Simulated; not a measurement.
# TaS2, Hartree-Fock: a self-consistent calculation at fixed positions

Program: an electronic-structure code (development build), plane waves with its own PAW datasets. The cell is a known structure type with other elements put in, at an estimated volume. It was generated, and needn't be a real material.

## Input

Lengths are in Å, energies in eV and positions fractional. Keys for the starting density, mixing and convergence are left out.

```yaml
crystal:
  lattice:
    - [3.442942, 0.0, 0.0]
    - [-1.721471, 2.981678, 0.0]
    - [0.0, 0.0, 5.977833]
  atoms:
    - { symbol: Ta, position: [0.0, 0.0, 0.0] }
    - { symbol: S, position: [0.33333, 0.66667, 0.2491] }
    - { symbol: S, position: [0.66667, 0.33333, 0.7509] }
kpoints:
  mp_grid: { grid: [4, 4, 2], shift: [0, 0, 0] }
magnetization:
  spin_polarized: false
scf:
  occupations: { method: fermi_dirac }
hamiltonian:
  pseudopotentials: { kind: paw }
  xc: hf
basis:
  ecutwfc: 420
```

## Result

The hybrid ran on the mesh above. Its free energy and density were then corrected to a 6×6×3 mesh, by adding the change that a PBE run showed between the two meshes.

- Free energy: -11583.8750 eV per cell, -3861.2917 eV per atom (its zero depends on the PAW datasets)
- Valence electrons: 25
- k-points at the start of the run: 8
- Spin: not polarised

Electrons near each atom are the smooth valence density's integral over a sphere (radii in Å: Ta 1.40, S 1.32). The spheres may overlap, only waves up to 11 Å⁻¹ are summed, and the values aren't ionic charges.

| Atom | Electrons |
|---|---|
| Ta 1 | 11.01 |
| S 2 | 5.56 |
| S 3 | 5.56 |

Long-wave Fourier components of the smooth valence density, as its integral over the cell times exp(-iG·r), in electrons:

| h k l | d, Å | Re | Im |
|---|---|---|---|
| 0 0 1 | 5.978 | 10.5 | 0.00 |
| 0 0 2 | 2.989 | 1.07 | 0.00 |
| 0 1 0 | 2.982 | 3.72 | 0.00 |
| 1 0 0 | 2.982 | 3.72 | 0.00 |
| 1 -1 0 | 2.982 | 3.72 | 0.00 |
| 0 1 1 | 2.668 | 9.06 | 0.00 |
| 0 1 -1 | 2.668 | 1.77 | 0.00 |
| 1 0 1 | 2.668 | 1.77 | 0.00 |
| 1 0 -1 | 2.668 | 9.06 | 0.00 |
| 1 -1 1 | 2.668 | 9.06 | 0.00 |
| 1 -1 -1 | 2.668 | 1.77 | 0.00 |
| 0 1 2 | 2.111 | 4.91 | 0.00 |
| 0 1 -2 | 2.111 | 4.59 | 0.00 |
| 1 0 2 | 2.111 | 4.59 | 0.00 |

This state isn't known to be the ground state.
